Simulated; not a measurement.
# PtF, PBE: a self-consistent calculation at fixed positions

Program: an electronic-structure code (development build), plane waves with its own PAW datasets. The cell is a known structure type with other elements put in, then strained and with its atoms displaced. It was generated, and needn't be a real material.

## Input

Lengths are in Å, energies in eV and positions fractional. Keys for the starting density, mixing and convergence are left out.

```yaml
crystal:
  lattice:
    - [0.000757, 2.245736, 2.239433]
    - [2.253756, 0.004075, 2.236114]
    - [2.254796, 2.243458, 0.003035]
  atoms:
    - { symbol: Pt, position: [0.047475, 0.95063, 0.007199] }
    - { symbol: F, position: [0.467151, 0.462773, 0.581472] }
kpoints:
  mp_grid: { grid: [7, 7, 7], shift: [0.5, 0.0, 0.0] }
magnetization:
  spin_polarized: false
scf:
  occupations: { method: fermi_dirac }
  lower_state_search: "off"
hamiltonian:
  pseudopotentials: { kind: paw }
  xc: pbe
basis:
  ecutwfc: 420
```

## Result

- Free energy: -13326.5902 eV per cell, -6663.2951 eV per atom (its zero depends on the PAW datasets)
- Energy extrapolated to zero smearing: -13326.5630 eV per cell
- Valence electrons: 25
- k-points at the start of the run: 172
- Spin: not polarised

Electrons near each atom are the smooth valence density's integral over a sphere (radii in Å: Pt 1.40, F 0.96). The spheres may overlap, only waves up to 11 Å⁻¹ are summed, and the values aren't ionic charges.

| Atom | Electrons |
|---|---|
| Pt 1 | 16.97 |
| F 2 | 6.76 |

Long-wave Fourier components of the smooth valence density, as its integral over the cell times exp(-iG·r), in electrons:

| h k l | d, Å | Re | Im |
|---|---|---|---|
| 1 1 1 | 2.594 | 4.50 | 0.04 |
| 1 0 0 | 2.593 | 4.16 | -3.73 |
| 0 0 1 | 2.590 | 5.07 | 1.95 |
| 0 1 0 | 2.588 | 4.16 | 1.72 |
| 0 1 1 | 2.254 | 11.8 | 0.87 |
| 1 0 1 | 2.243 | 11.5 | -3.92 |
| 1 1 0 | 2.236 | 11.7 | 1.93 |
| 1 1 2 | 1.590 | 6.42 | -1.92 |
| 1 -1 0 | 1.589 | 6.18 | -2.36 |
| 1 0 -1 | 1.588 | 6.04 | 0.92 |
| 1 2 1 | 1.587 | 6.74 | 1.57 |
| 2 1 1 | 1.586 | 6.63 | -0.90 |
| 0 1 -1 | 1.581 | 5.81 | 3.33 |
| 1 2 2 | 1.358 | 0.28 | 1.31 |

This state isn't known to be the ground state.
